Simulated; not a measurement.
# LiCs2F6Ga, r2SCAN: a self-consistent calculation at fixed positions

Program: an electronic-structure code (development build), plane waves with its own PAW datasets. The cell is strained, with displaced atoms. It was generated, and needn't be a real material. It carries a charge of -1 e.

## Input

Lengths are in Å, energies in eV and positions fractional. Keys for the starting density, mixing and convergence are left out.

```yaml
crystal:
  lattice:
    - [3.106606, 5.324622, 0.02039]
    - [-3.069577, 5.303244, 0.024958]
    - [-0.003718, 0.021309, 5.022269]
  atoms:
    - { symbol: Li, position: [0.014978, 0.99097, 0.523193] }
    - { symbol: Cs, position: [0.358849, 0.329787, 0.253682] }
    - { symbol: Cs, position: [0.672056, 0.667319, 0.708345] }
    - { symbol: F, position: [0.130327, 0.153838, 0.769547] }
    - { symbol: F, position: [0.73361, 0.124087, 0.727537] }
    - { symbol: F, position: [0.129576, 0.737215, 0.771773] }
    - { symbol: F, position: [0.27307, 0.854489, 0.226426] }
    - { symbol: F, position: [0.87552, 0.862245, 0.234118] }
    - { symbol: F, position: [0.821011, 0.3004, 0.250829] }
    - { symbol: Ga, position: [0.010068, 0.978739, 0.012182] }
kpoints:
  mp_grid: { grid: [4, 4, 4], shift: [0.5, 0.5, 0.5] }
magnetization:
  spin_polarized: false
scf:
  occupations: { method: fermi_dirac, width: 0.0118 }
  lower_state_search: "off"
hamiltonian:
  pseudopotentials: { kind: paw }
  xc: r2scan
total_charge: -1
basis:
  ecutwfc: 500
```

## Result

- Free energy: -20228.2777 eV per cell, -2022.8278 eV per atom (its zero depends on the PAW datasets)
- Energy extrapolated to zero smearing: -20228.2764 eV per cell
- Valence electrons: 77
- k-points at the start of the run: 32
- Spin: not polarised

Electrons near each atom are the smooth valence density's integral over a sphere (radii in Å: Li 1.40, Cs 1.40, F 0.96, Ga 1.40). The spheres may overlap, only waves up to 11 Å⁻¹ are summed, and the values aren't ionic charges.

| Atom | Electrons |
|---|---|
| Li 1 | 4.31 |
| Cs 2 | 6.75 |
| Cs 3 | 6.74 |
| F 4 | 6.76 |
| F 5 | 6.78 |
| F 6 | 6.84 |
| F 7 | 6.82 |
| F 8 | 6.84 |
| F 9 | 6.75 |
| Ga 10 | 14.00 |

Long-wave Fourier components of the smooth valence density, as the integral over the cell of the density times exp(-iG·r), in electrons:

| h k l | d, Å | Re | Im |
|---|---|---|---|
| 1 0 0 | 5.356 | 21.7 | 0.83 |
| 0 1 0 | 5.324 | 21.6 | 1.88 |
| 1 1 0 | 5.314 | 23.9 | 1.98 |
| 0 0 1 | 5.022 | 9.31 | -0.73 |
| 1 0 1 | 3.669 | 9.53 | -1.92 |
| 1 1 1 | 3.666 | 10.3 | -1.85 |
| 0 1 1 | 3.663 | 8.65 | 3.47 |
| 1 0 -1 | 3.658 | 9.99 | -5.62 |
| 0 1 -1 | 3.643 | 9.22 | 1.16 |
| 1 1 -1 | 3.635 | 7.22 | 3.36 |
| 1 -1 0 | 3.088 | 9.01 | -4.28 |
| 2 1 0 | 3.082 | 9.65 | 1.38 |
| 1 2 0 | 3.064 | 9.01 | 4.55 |
| 2 0 0 | 2.678 | -5.52 | -1.75 |

This state isn't known to be the ground state.
